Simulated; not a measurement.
# La2Au2Ge2, PBE: a self-consistent calculation at fixed positions

Program: an electronic-structure code (development build), plane waves with its own PAW datasets. The cell is a slab in vacuum. It was generated, and needn't be a real material.

## Input

Lengths are in Å, energies in eV and positions fractional. Keys for the starting density, mixing and convergence are left out.

```yaml
crystal:
  lattice:
    - [4.606138, 0.0, 0.0]
    - [-2.085727, -4.036941, 0.0]
    - [0.0, 0.0, 17.283501]
  atoms:
    - { symbol: La, position: [0.923743, 0.043811, 0.412125] }
    - { symbol: La, position: [0.953903, 0.004222, 0.173493] }
    - { symbol: Au, position: [0.677983, 0.353687, 0.055701] }
    - { symbol: Au, position: [0.360444, 0.685058, 0.292484] }
    - { symbol: Ge, position: [0.613834, 0.350302, 0.298888] }
    - { symbol: Ge, position: [0.298893, 0.650763, 0.067567] }
kpoints:
  mp_grid: { grid: [5, 5, 1], shift: [0.5, 0.5, 0.0] }
magnetization:
  spin_polarized: false
scf:
  occupations: { method: fermi_dirac }
  lower_state_search: "off"
hamiltonian:
  pseudopotentials: { kind: paw }
  xc: pbe
basis:
  ecutwfc: 420
```

## Result

- Free energy: -47390.6066 eV per cell, -7898.4344 eV per atom (its zero depends on the PAW datasets)
- Energy extrapolated to zero smearing: -47390.5161 eV per cell
- Valence electrons: 88
- k-points at the start of the run: 13
- Spin: not polarised

Electrons near each atom are the smooth valence density's integral over a sphere (radii in Å: La 1.40, Au 1.40, Ge 1.40). The spheres may overlap, only waves up to 11 Å⁻¹ are summed, and the values aren't ionic charges.

| Atom | Electrons |
|---|---|
| La 1 | 8.12 |
| La 2 | 8.13 |
| Au 3 | 17.81 |
| Au 4 | 17.97 |
| Ge 5 | 13.09 |
| Ge 6 | 12.81 |

Long-wave Fourier components of the smooth valence density, as its integral over the cell times exp(-iG·r), in electrons:

| h k l | d, Å | Re | Im |
|---|---|---|---|
| 0 0 1 | 17.284 | 17.0 | -58.3 |
| 0 0 2 | 8.642 | -5.07 | -3.94 |
| 0 0 3 | 5.761 | 26.6 | -14.2 |
| 0 0 4 | 4.321 | 5.70 | -38.7 |
| 1 0 0 | 4.092 | -16.5 | 3.09 |
| 0 1 0 | 4.037 | -16.0 | 0.04 |
| 1 0 1 | 3.982 | -6.27 | 14.3 |
| 1 0 -1 | 3.982 | -4.97 | -11.1 |
| 0 1 1 | 3.931 | -9.48 | 7.37 |
| 0 1 -1 | 3.931 | -15.3 | -11.2 |
| 1 -1 0 | 3.907 | -10.7 | 3.49 |
| 1 -1 1 | 3.811 | -6.22 | -1.02 |
| 1 -1 -1 | 3.811 | -15.3 | -11.1 |
| 1 0 2 | 3.699 | 7.16 | 3.31 |

This state isn't known to be the ground state.
